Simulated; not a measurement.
# F12As2K2, PBE: a self-consistent calculation at fixed positions

Program: an electronic-structure code (development build), plane waves with its own PAW datasets. The cell is a slab in vacuum. It was generated, and needn't be a real material.

## Input

Lengths are in Å, energies in eV and positions fractional. Keys for the starting density, mixing and convergence are left out.

```yaml
crystal:
  lattice:
    - [4.953802, 0.0, 0.0]
    - [0.473765, -4.868454, 0.0]
    - [0.0, 0.0, 25.5085562]
  atoms:
    - { symbol: F, position: [0.818426, 0.819117, 0.43447518] }
    - { symbol: F, position: [0.945439, 0.658235, 0.62229475] }
    - { symbol: F, position: [0.76225, 0.219465, 0.36884522] }
    - { symbol: F, position: [0.907012, 0.079932, 0.55911485] }
    - { symbol: F, position: [0.174214, 0.166052, 0.43385774] }
    - { symbol: F, position: [0.311616, 0.00111, 0.62136085] }
    - { symbol: F, position: [0.273326, 0.065939, 0.33322153] }
    - { symbol: F, position: [0.435574, 0.898028, 0.52477175] }
    - { symbol: F, position: [0.328697, 0.658389, 0.40284796] }
    - { symbol: F, position: [0.454526, 0.507165, 0.5872695] }
    - { symbol: F, position: [0.923078, 0.716757, 0.33528903] }
    - { symbol: F, position: [0.080562, 0.559894, 0.5242183] }
    - { symbol: As, position: [0.048201, 0.932235, 0.38372634] }
    - { symbol: As, position: [0.191215, 0.788902, 0.57238627] }
    - { symbol: K, position: [0.614138, 0.36485, 0.47847297] }
    - { symbol: K, position: [0.761594, 0.208502, 0.66677848] }
kpoints:
  mp_grid: { grid: [4, 4, 1], shift: [0.0, 0.0, 0.0] }
magnetization:
  spin_polarized: false
scf:
  occupations: { method: fermi_dirac, width: 0.0242 }
  lower_state_search: "off"
hamiltonian:
  pseudopotentials: { kind: paw }
  xc: pbe
efield:
  axis: 3
  dipole_correction: true
basis:
  ecutwfc: 420
```

## Result

- Free energy: -22489.2933 eV per cell, -1405.5808 eV per atom (its zero depends on the PAW datasets)
- Energy extrapolated to zero smearing: -22489.2841 eV per cell
- Valence electrons: 132
- k-points at the start of the run: 10
- Spin: not polarised

Electrons near each atom are the smooth valence density's integral over a sphere (radii in Å: F 0.96, As 1.40, K 1.40). The spheres may overlap, only waves up to 11 Å⁻¹ are summed, and the values aren't ionic charges.

| Atom | Electrons |
|---|---|
| F 1 | 6.69 |
| F 2 | 6.68 |
| F 3 | 6.59 |
| F 4 | 6.64 |
| F 5 | 6.68 |
| F 6 | 6.74 |
| F 7 | 6.60 |
| F 8 | 6.68 |
| F 9 | 6.65 |
| F 10 | 6.70 |
| F 11 | 6.66 |
| F 12 | 6.69 |
| As 13 | 15.43 |
| As 14 | 15.72 |
| K 15 | 7.81 |
| K 16 | 7.79 |

Long-wave Fourier components of the smooth valence density, as its integral over the cell times exp(-iG·r), in electrons:

| h k l | d, Å | Re | Im |
|---|---|---|---|
| 0 0 1 | 25.509 | -104 | -5.89 |
| 0 0 2 | 12.754 | 40.9 | 4.69 |
| 0 0 3 | 8.503 | 16.5 | 4.49 |
| 0 0 4 | 6.377 | -38.9 | -15.1 |
| 0 0 5 | 5.102 | 28.5 | 19.0 |
| 1 0 0 | 4.931 | 21.6 | -13.8 |
| 0 1 0 | 4.869 | 20.6 | 16.8 |
| 1 0 1 | 4.841 | -16.1 | 4.98 |
| 1 0 -1 | 4.841 | -14.0 | 21.6 |
| 0 1 1 | 4.782 | -12.7 | -24.0 |
| 0 1 -1 | 4.782 | -15.0 | -6.96 |
| 1 0 2 | 4.599 | -3.36 | -0.26 |
| 1 0 -2 | 4.599 | 3.74 | -20.8 |
| 0 1 2 | 4.548 | 2.02 | 21.7 |

This state isn't known to be the ground state.
